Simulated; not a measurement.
# GaHSnBa, a composed functional: a self-consistent calculation at fixed positions

Program: an electronic-structure code (development build), plane waves with its own PAW datasets. The cell is strained, with displaced atoms. It was generated, and needn't be a real material.

## Input

Lengths are in Å, energies in eV and positions fractional. Keys for the starting density, mixing and convergence are left out.

```yaml
crystal:
  lattice:
    - [4.598986, -0.005281, -0.006293]
    - [-2.304067, 3.975184, 0.00224]
    - [-0.007436, -0.001237, 5.442947]
  atoms:
    - { symbol: Ga, position: [0.630721, 0.322222, 0.613673] }
    - { symbol: H, position: [0.687722, 0.363319, 0.935674] }
    - { symbol: Sn, position: [0.327089, 0.688382, 0.449224] }
    - { symbol: Ba, position: [0.019496, 0.010324, 0.001117] }
kpoints:
  mp_grid: { grid: [5, 5, 4], shift: [0.0, 0.5, 0.5] }
magnetization:
  spin_polarized: false
scf:
  occupations: { method: fermi_dirac }
  lower_state_search: "off"
hamiltonian:
  pseudopotentials: { kind: paw }
  xc: { exchange: { rpbe: 0.35, b88: 0.65 }, correlation: lda }
basis:
  ecutwfc: 420
```

## Result

- Free energy: -15973.9431 eV per cell, -3993.4858 eV per atom (its zero depends on the PAW datasets)
- Energy extrapolated to zero smearing: -15973.9422 eV per cell
- Valence electrons: 38
- k-points at the start of the run: 50
- Spin: not polarised

Electrons near each atom are the smooth valence density's integral over a sphere (radii in Å: Ga 1.40, H 0.66, Sn 1.40, Ba 1.40). The spheres may overlap, only waves up to 11 Å⁻¹ are summed, and the values aren't ionic charges.

| Atom | Electrons |
|---|---|
| Ga 1 | 12.08 |
| H 2 | 0.70 |
| Sn 3 | 12.36 |
| Ba 4 | 7.39 |

Long-wave Fourier components of the smooth valence density, as its integral over the cell times exp(-iG·r), in electrons:

| h k l | d, Å | Re | Im |
|---|---|---|---|
| 0 0 1 | 5.443 | -12.0 | 4.15 |
| 1 -1 0 | 3.984 | -5.52 | -3.03 |
| 1 0 0 | 3.976 | -7.02 | -1.18 |
| 0 1 0 | 3.973 | -3.84 | -0.94 |
| 1 -1 -1 | 3.218 | 3.25 | 0.07 |
| 1 0 -1 | 3.215 | 19.5 | 5.33 |
| 1 -1 1 | 3.212 | 19.6 | -1.10 |
| 0 1 -1 | 3.209 | 1.26 | -0.12 |
| 0 1 1 | 3.208 | 18.0 | -3.89 |
| 1 0 1 | 3.207 | 5.00 | -0.80 |
| 0 0 2 | 2.721 | 10.5 | -3.69 |
| 2 -1 0 | 2.300 | 15.5 | 3.82 |
| 1 -2 0 | 2.297 | 15.9 | 2.72 |
| 1 1 0 | 2.293 | 15.8 | 1.11 |

This state isn't known to be the ground state.
